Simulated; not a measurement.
# Tb2N2, PBE +U: a self-consistent calculation at fixed positions

Program: an electronic-structure code (development build), plane waves with its own PAW datasets. The cell is a known structure type with other elements put in, at an estimated volume. It was generated, and needn't be a real material.

## Input

Lengths are in Å, energies in eV and positions fractional. Keys for the starting density, mixing and convergence are left out.

```yaml
crystal:
  lattice:
    - [4.88386399, 2.44193199, 2.44193199]
    - [2.44193199, 4.88386399, 2.44193199]
    - [2.44193199, 2.44193199, 4.88386399]
  atoms:
    - { symbol: Tb, position: [0.0, 0.0, 0.0], spin: 6.0 }
    - { symbol: Tb, position: [0.5, 0.5, 0.5], spin: 6.0 }
    - { symbol: "N", position: [0.25, 0.25, 0.25] }
    - { symbol: "N", position: [0.75, 0.75, 0.75] }
kpoints:
  mp_grid: { grid: [6, 6, 6], shift: [0.5, 0.5, 0.5] }
magnetization:
  spin_polarized: true
scf:
  occupations: { method: fermi_dirac }
hamiltonian:
  pseudopotentials: { kind: paw }
  xc: pbe
  hubbard:
    projectors: all-electron-ortho-atomic
    sites: [{ species: Tb, l: f, u_eff: 6.56 }]
basis:
  ecutwfc: 420
```

## Result

- Free energy: -20661.0318 eV per cell, -5165.2580 eV per atom (its zero depends on the PAW datasets)
- Energy extrapolated to zero smearing: -20661.0278 eV per cell
- Valence electrons: 48
- k-points at the start of the run: 28
- Spin: collinear
- Total spin moment of the cell: about 12.0 μB

Electrons near each atom are the smooth valence density's integral over a sphere (radii in Å: Tb 1.40, N 1.02). The spheres may overlap, only waves up to 11 Å⁻¹ are summed, and the values aren't ionic charges. The spin moments are the program's own, from other spheres that don't overlap.

| Atom | Electrons | Spin moment, μB |
|---|---|---|
| Tb 1 | 16.89 | 5.95 |
| Tb 2 | 16.89 | 5.95 |
| N 3 | 4.85 | -0.11 |
| N 4 | 4.85 | -0.11 |

Long-wave Fourier components of the smooth valence density, as its integral over the cell times exp(-iG·r), in electrons:

| h k l | d, Å | Re | Im |
|---|---|---|---|
| 0 1 1 | 2.820 | 15.3 | 0.00 |
| 1 0 1 | 2.820 | 15.3 | 0.00 |
| 1 1 0 | 2.820 | 15.3 | 0.00 |
| 2 2 2 | 2.820 | 15.3 | 0.00 |
| 1 1 2 | 2.442 | 24.9 | 0.00 |
| 1 2 1 | 2.442 | 24.9 | 0.00 |
| 2 1 1 | 2.442 | 24.9 | 0.00 |
| 1 0 -1 | 1.727 | 15.0 | 0.00 |
| 1 -1 0 | 1.727 | 15.0 | 0.00 |
| 0 1 -1 | 1.727 | 15.0 | 0.00 |
| 2 3 3 | 1.727 | 15.0 | 0.00 |
| 3 2 3 | 1.727 | 15.0 | 0.00 |
| 3 3 2 | 1.727 | 15.0 | 0.00 |
| 0 0 2 | 1.472 | 7.00 | 0.00 |

This state isn't known to be the ground state. An open f shell has many self-consistent states, and a run often ends in a higher one.
